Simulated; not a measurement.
# Sr2Se8K2Al2, PBE: a self-consistent calculation at fixed positions

Program: an electronic-structure code (development build), plane waves with its own PAW datasets. The cell is a known structure type with other elements put in, at an estimated volume. It was generated, and needn't be a real material.

## Input

Lengths are in Å, energies in eV and positions fractional. Keys for the starting density, mixing and convergence are left out.

```yaml
crystal:
  lattice:
    - [6.749654, 0.0, 0.0]
    - [0.0, 6.85336, 0.0]
    - [-2.707087, 0.0, 8.494209]
  atoms:
    - { symbol: Sr, position: [0.7287, 0.25, 0.54747] }
    - { symbol: Sr, position: [0.2713, 0.75, 0.45253] }
    - { symbol: Se, position: [0.0993, 0.25, 0.845] }
    - { symbol: Se, position: [0.9007, 0.75, 0.155] }
    - { symbol: Se, position: [0.1298, 0.25, 0.4471] }
    - { symbol: Se, position: [0.8702, 0.75, 0.5529] }
    - { symbol: Se, position: [0.4951, 0.0018, 0.2558] }
    - { symbol: Se, position: [0.5049, 0.5018, 0.7442] }
    - { symbol: Se, position: [0.5049, 0.9982, 0.7442] }
    - { symbol: Se, position: [0.4951, 0.4982, 0.2558] }
    - { symbol: K, position: [0.7735, 0.25, 0.0695] }
    - { symbol: K, position: [0.2265, 0.75, 0.9305] }
    - { symbol: Al, position: [0.3015, 0.25, 0.6963] }
    - { symbol: Al, position: [0.6985, 0.75, 0.3037] }
kpoints:
  mp_grid: { grid: [3, 3, 2], shift: [0.0, 0.0, 0.5] }
magnetization:
  spin_polarized: false
scf:
  occupations: { method: fermi_dirac, width: 0.1179 }
  lower_state_search: "off"
hamiltonian:
  pseudopotentials: { kind: paw }
  xc: pbe
basis:
  ecutwfc: 420
```

## Result

- Free energy: -55003.3603 eV per cell, -3928.8114 eV per atom (its zero depends on the PAW datasets)
- Energy extrapolated to zero smearing: -55003.0537 eV per cell
- Valence electrons: 172
- k-points at the start of the run: 6
- Spin: not polarised

Electrons near each atom are the smooth valence density's integral over a sphere (radii in Å: Sr 1.40, Se 1.40, K 1.40, Al 1.40). The spheres may overlap, only waves up to 11 Å⁻¹ are summed, and the values aren't ionic charges.

| Atom | Electrons |
|---|---|
| Sr 1 | 8.06 |
| Sr 2 | 8.06 |
| Se 3 | 15.11 |
| Se 4 | 15.11 |
| Se 5 | 15.10 |
| Se 6 | 15.10 |
| Se 7 | 15.12 |
| Se 8 | 15.12 |
| Se 9 | 15.12 |
| Se 10 | 15.12 |
| K 11 | 7.82 |
| K 12 | 7.82 |
| Al 13 | 3.31 |
| Al 14 | 3.31 |

Long-wave Fourier components of the smooth valence density, as its integral over the cell times exp(-iG·r), in electrons:

| h k l | d, Å | Re | Im |
|---|---|---|---|
| 0 0 1 | 8.494 | -17.4 | 0.00 |
| 1 0 0 | 6.431 | -15.8 | 0.00 |
| 1 0 -1 | 6.095 | -9.60 | 0.00 |
| 0 1 1 | 5.334 | 15.1 | 0.00 |
| 0 1 -1 | 5.334 | -15.1 | 0.00 |
| 1 1 0 | 4.690 | -11.5 | 0.00 |
| 1 -1 0 | 4.690 | 11.5 | 0.00 |
| 1 1 -1 | 4.554 | -0.64 | 0.00 |
| 1 -1 -1 | 4.554 | 0.64 | 0.00 |
| 1 0 1 | 4.510 | 9.70 | 0.00 |
| 0 0 2 | 4.247 | -24.3 | 0.00 |
| 1 0 -2 | 4.175 | 17.3 | 0.00 |
| 1 1 1 | 3.768 | 19.1 | 0.00 |
| 1 -1 1 | 3.768 | -19.1 | 0.00 |

This state isn't known to be the ground state.
